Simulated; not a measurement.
# Rb3Cl6Sc, a composed functional: a self-consistent calculation at fixed positions

Program: an electronic-structure code (development build), plane waves with its own PAW datasets. The cell is a slab in vacuum. It was generated, and needn't be a real material.

## Input

Lengths are in Å, energies in eV and positions fractional. Keys for the starting density, mixing and convergence are left out.

```yaml
crystal:
  lattice:
    - [7.356976, 0.0, 0.0]
    - [3.770094, -6.351228, 0.0]
    - [0.0, 0.0, 21.53573686]
  atoms:
    - { symbol: Rb, position: [0.465483, 0.572602, 0.60474458] }
    - { symbol: Rb, position: [0.817878, 0.898869, 0.46772235] }
    - { symbol: Rb, position: [0.518864, 0.547826, 0.39469279] }
    - { symbol: Cl, position: [0.335075, 0.89817, 0.46038605] }
    - { symbol: Cl, position: [0.042636, 0.03505, 0.59623624] }
    - { symbol: Cl, position: [0.058576, 0.50391, 0.59314241] }
    - { symbol: Cl, position: [0.32358, 0.355588, 0.46636454] }
    - { symbol: Cl, position: [0.882424, 0.37059, 0.46959134] }
    - { symbol: Cl, position: [0.47565, 0.038256, 0.60530721] }
    - { symbol: Sc, position: [0.197561, 0.179413, 0.54849516] }
kpoints:
  mp_grid: { grid: [3, 3, 1], shift: [0.5, 0.0, 0.0] }
magnetization:
  spin_polarized: false
scf:
  occupations: { method: methfessel_paxton, width: 0.1003 }
  lower_state_search: "off"
hamiltonian:
  pseudopotentials: { kind: paw }
  xc: { exchange: { slater: 0.82, rpbe: 0.18 }, correlation: pbe }
efield:
  axis: 3
  dipole_correction: true
basis:
  ecutwfc: 420
```

## Result

- Free energy: -17778.8280 eV per cell, -1777.8828 eV per atom (its zero depends on the PAW datasets)
- Energy extrapolated to zero smearing: -17778.8280 eV per cell
- Valence electrons: 80
- k-points at the start of the run: 5
- Spin: not polarised

Electrons near each atom are the smooth valence density's integral over a sphere (radii in Å: Rb 1.40, Cl 1.28, Sc 1.40). The spheres may overlap, only waves up to 11 Å⁻¹ are summed, and the values aren't ionic charges.

| Atom | Electrons |
|---|---|
| Rb 1 | 7.42 |
| Rb 2 | 7.41 |
| Rb 3 | 7.55 |
| Cl 4 | 6.22 |
| Cl 5 | 6.28 |
| Cl 6 | 6.24 |
| Cl 7 | 6.19 |
| Cl 8 | 6.20 |
| Cl 9 | 6.30 |
| Sc 10 | 10.20 |

Long-wave Fourier components of the smooth valence density, as its integral over the cell times exp(-iG·r), in electrons:

| h k l | d, Å | Re | Im |
|---|---|---|---|
| 0 0 1 | 21.536 | -70.2 | 9.09 |
| 0 0 2 | 10.768 | 45.4 | -13.1 |
| 0 0 3 | 7.179 | -16.1 | 9.74 |
| 1 1 0 | 6.406 | -3.16 | -10.9 |
| 0 1 0 | 6.351 | -0.91 | -7.24 |
| 1 0 0 | 6.326 | -3.88 | -14.4 |
| 1 1 1 | 6.140 | 5.25 | 4.59 |
| 1 1 -1 | 6.140 | 3.23 | 14.3 |
| 0 1 1 | 6.092 | 2.98 | 11.7 |
| 0 1 -1 | 6.092 | -3.51 | 2.97 |
| 1 0 1 | 6.070 | 8.10 | 16.5 |
| 1 0 -1 | 6.070 | -4.52 | 9.05 |
| 1 1 2 | 5.505 | -8.89 | 1.99 |
| 1 1 -2 | 5.505 | -4.60 | -13.6 |

This state isn't known to be the ground state.
